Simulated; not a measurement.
# SSe4O10, PBE: a self-consistent calculation at fixed positions

Program: an electronic-structure code (development build), plane waves with its own PAW datasets. The cell is a known structure type with other elements put in, then strained and with its atoms displaced. It was generated, and needn't be a real material.

## Input

Lengths are in Å, energies in eV and positions fractional. Keys for the starting density, mixing and convergence are left out.

```yaml
crystal:
  lattice:
    - [-0.03727, 3.904404, 0.133183]
    - [6.209364, -2.010865, -0.144818]
    - [2.069383, -0.359884, -10.142748]
  atoms:
    - { symbol: S, position: [0.506096, 0.999574, 0.49903] }
    - { symbol: Se, position: [0.216423, 0.413487, 0.154959] }
    - { symbol: Se, position: [0.807645, 0.590499, 0.838236] }
    - { symbol: Se, position: [0.104336, 0.186174, 0.846124] }
    - { symbol: Se, position: [0.916551, 0.828619, 0.152206] }
    - { symbol: O, position: [0.374759, 0.754759, 0.118662] }
    - { symbol: O, position: [0.619688, 0.254513, 0.872241] }
    - { symbol: O, position: [0.09033, 0.199362, 0.679941] }
    - { symbol: O, position: [0.890578, 0.798894, 0.320855] }
    - { symbol: O, position: [0.073937, 0.126255, 0.098386] }
    - { symbol: O, position: [0.937336, 0.88082, 0.905367] }
    - { symbol: O, position: [0.267122, 0.527291, 0.885392] }
    - { symbol: O, position: [0.732287, 0.45915, 0.113736] }
    - { symbol: O, position: [0.179525, 0.34964, 0.321781] }
    - { symbol: O, position: [0.823445, 0.655662, 0.683605] }
kpoints:
  mp_grid: { grid: [5, 3, 2], shift: [0.5, 0.5, 0.5] }
magnetization:
  spin_polarized: false
scf:
  occupations: { method: fermi_dirac }
  lower_state_search: "off"
hamiltonian:
  pseudopotentials: { kind: paw }
  xc: pbe
basis:
  ecutwfc: 420
```

## Result

- Free energy: -28427.4469 eV per cell, -1895.1631 eV per atom (its zero depends on the PAW datasets)
- Energy extrapolated to zero smearing: -28427.2312 eV per cell
- Valence electrons: 130
- k-points at the start of the run: 15
- Spin: not polarised

Electrons near each atom are the smooth valence density's integral over a sphere (radii in Å: S 1.32, Se 1.40, O 0.95). The spheres may overlap, only waves up to 11 Å⁻¹ are summed, and the values aren't ionic charges.

| Atom | Electrons |
|---|---|
| S 1 | 4.53 |
| Se 2 | 15.82 |
| Se 3 | 16.30 |
| Se 4 | 15.89 |
| Se 5 | 15.81 |
| O 6 | 5.59 |
| O 7 | 5.63 |
| O 8 | 5.57 |
| O 9 | 5.54 |
| O 10 | 5.67 |
| O 11 | 5.60 |
| O 12 | 5.59 |
| O 13 | 5.57 |
| O 14 | 5.58 |
| O 15 | 5.78 |

Long-wave Fourier components of the smooth valence density, as its integral over the cell times exp(-iG·r), in electrons:

| h k l | d, Å | Re | Im |
|---|---|---|---|
| 0 0 1 | 10.098 | 45.1 | 0.64 |
| 0 1 0 | 6.050 | -12.9 | -0.78 |
| 0 1 1 | 5.755 | 0.40 | -1.66 |
| 0 0 2 | 5.049 | -24.0 | -0.29 |
| 0 1 -1 | 4.764 | -20.7 | 0.67 |
| 0 1 2 | 4.357 | 21.2 | -0.88 |
| 1 -1 0 | 3.715 | 37.6 | -0.61 |
| 1 0 0 | 3.704 | 36.1 | -1.61 |
| 1 -1 -1 | 3.642 | 2.62 | 0.06 |
| 0 1 -2 | 3.527 | 1.80 | 1.09 |
| 1 0 1 | 3.479 | 2.42 | -0.82 |
| 1 0 -1 | 3.477 | 25.1 | -2.97 |
| 0 0 3 | 3.366 | -42.2 | -2.85 |
| 1 -1 1 | 3.349 | 25.5 | -1.43 |

This state isn't known to be the ground state.
